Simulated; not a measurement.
# CsYbS2, revPBE with spin-orbit coupling: a self-consistent calculation at fixed positions

Program: an electronic-structure code (development build), plane waves with its own PAW datasets. The cell is a known structure type with other elements put in, then strained and with its atoms displaced. It was generated, and needn't be a real material.

## Input

Lengths are in Å, energies in eV and positions fractional. Keys for the starting density, mixing and convergence are left out.

```yaml
crystal:
  lattice:
    - [3.765447, -0.043178, 0.159869]
    - [-1.920116, 3.433135, -0.09244]
    - [0.318314, -2.300861, 6.974092]
  atoms:
    - { symbol: Cs, position: [0.995649, 0.973884, 0.978512] }
    - { symbol: Yb, position: [0.496072, 0.046086, 0.489767] }
    - { symbol: S, position: [0.234135, 0.416515, 0.696091] }
    - { symbol: S, position: [0.752158, 0.586153, 0.312656] }
kpoints:
  mp_grid: { grid: [6, 6, 3], shift: [0.5, 0.0, 0.5] }
magnetization:
  noncollinear: true
  spin_orbit: true
scf:
  occupations: { method: fermi_dirac }
hamiltonian:
  pseudopotentials: { kind: paw_fr }
  xc: revpbe
basis:
  ecutwfc: 420
```

## Result

- Free energy: -21314.2713 eV per cell, -5328.5678 eV per atom (its zero depends on the PAW datasets)
- Energy extrapolated to zero smearing: -21314.1721 eV per cell
- Valence electrons: 45
- k-points at the start of the run: 54
- Spin: spinor wavefunctions, with every site's spin moment under 0.01 μB

Electrons near each atom are the smooth valence density's integral over a sphere (radii in Å: Cs 1.40, Yb 1.40, S 1.32). The spheres may overlap, only waves up to 11 Å⁻¹ are summed, and the values aren't ionic charges.

| Atom | Electrons |
|---|---|
| Cs 1 | 6.83 |
| Yb 2 | 22.36 |
| S 3 | 5.64 |
| S 4 | 5.57 |

Long-wave Fourier components of the smooth valence density, as its integral over the cell times exp(-iG·r), in electrons:

| h k l | d, Å | Re | Im |
|---|---|---|---|
| 0 0 1 | 6.947 | -18.6 | -0.34 |
| 0 0 2 | 3.474 | 16.3 | 3.57 |
| 0 1 -1 | 3.369 | -13.7 | 6.14 |
| 1 0 0 | 3.255 | -13.2 | -0.32 |
| 1 -1 0 | 3.240 | -9.88 | -5.62 |
| 1 -1 1 | 3.237 | 13.2 | 6.19 |
| 0 1 0 | 3.236 | 14.5 | -4.30 |
| 1 0 -1 | 3.050 | 14.3 | -1.34 |
| 0 1 -2 | 2.862 | 22.2 | -6.50 |
| 1 0 1 | 2.855 | 23.1 | 1.90 |
| 1 -1 -1 | 2.707 | 20.0 | 3.37 |
| 1 -1 2 | 2.701 | -10.4 | -6.31 |
| 0 1 1 | 2.632 | -9.28 | 3.89 |
| 1 0 -2 | 2.484 | -10.3 | 1.31 |

A later search on this cell and these settings reached a lower state, so the state above isn't the ground state.
